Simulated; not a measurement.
# As2Yb2Bi2, r2SCANh: a self-consistent calculation at fixed positions

Program: an electronic-structure code (development build), plane waves with its own PAW datasets. The cell is a known structure type with other elements put in, at an estimated volume. It was generated, and needn't be a real material.

## Input

Lengths are in Å, energies in eV and positions fractional. Keys for the starting density, mixing and convergence are left out.

```yaml
crystal:
  lattice:
    - [4.6032, 0.0, 0.0]
    - [0.0, 4.6032, 0.0]
    - [0.0, 0.0, 7.635983]
  atoms:
    - { symbol: As, position: [0.0, 0.5, 0.7783], spin: 0.0 }
    - { symbol: As, position: [0.5, 0.0, 0.2217], spin: 0.0 }
    - { symbol: Yb, position: [0.0, 0.5, 0.353], spin: 1.0 }
    - { symbol: Yb, position: [0.5, 0.0, 0.647], spin: 1.0 }
    - { symbol: Bi, position: [0.0, 0.0, 0.0], spin: 0.0 }
    - { symbol: Bi, position: [0.5, 0.5, 0.0], spin: 0.0 }
kpoints:
  mp_grid: { grid: [2, 2, 1], shift: [0, 0, 0] }
magnetization:
  spin_polarized: true
scf:
  occupations: { method: fermi_dirac }
hamiltonian:
  pseudopotentials: { kind: paw }
  xc: r2scanh
basis:
  ecutwfc: 500
```

## Result

The hybrid ran on the mesh above. Its free energy and density were then corrected to a 4×4×3 mesh, by adding the change that an r2SCAN run showed between the two meshes.

- Free energy: -62155.9812 eV per cell, -10359.3302 eV per atom (its zero depends on the PAW datasets)
- Valence electrons: 108
- k-points at the start of the run: 3
- Spin: collinear, with every site's spin moment under 0.01 μB

Electrons near each atom are the smooth valence density's integral over a sphere (radii in Å: As 1.40, Yb 1.40, Bi 1.40). The spheres may overlap, only waves up to 11 Å⁻¹ are summed, and the values aren't ionic charges.

| Atom | Electrons |
|---|---|
| As 1 | 14.06 |
| As 2 | 14.06 |
| Yb 3 | 21.96 |
| Yb 4 | 21.96 |
| Bi 5 | 12.93 |
| Bi 6 | 12.93 |

Long-wave Fourier components of the smooth valence density, as its integral over the cell times exp(-iG·r), in electrons:

| h k l | d, Å | Re | Im |
|---|---|---|---|
| 0 0 1 | 7.636 | 4.78 | 0.00 |
| 0 1 1 | 3.942 | 0.00 | 6.90 |
| 0 1 -1 | 3.942 | 0.00 | -6.90 |
| 1 0 1 | 3.942 | 0.00 | -6.90 |
| 1 0 -1 | 3.942 | 0.00 | 6.90 |
| 0 0 2 | 3.818 | -12.2 | 0.00 |
| 1 1 0 | 3.255 | -38.5 | 0.00 |
| 1 -1 0 | 3.255 | -38.5 | 0.00 |
| 1 1 1 | 2.994 | 32.0 | 0.00 |
| 1 1 -1 | 2.994 | 32.0 | 0.00 |
| 1 -1 1 | 2.994 | 32.0 | 0.00 |
| 1 -1 -1 | 2.994 | 32.0 | 0.00 |
| 0 1 2 | 2.939 | 0.00 | -38.2 |
| 0 1 -2 | 2.939 | 0.00 | 38.2 |

A later search on this cell and these settings reached a state 18 meV per atom lower, so the state above isn't the ground state.
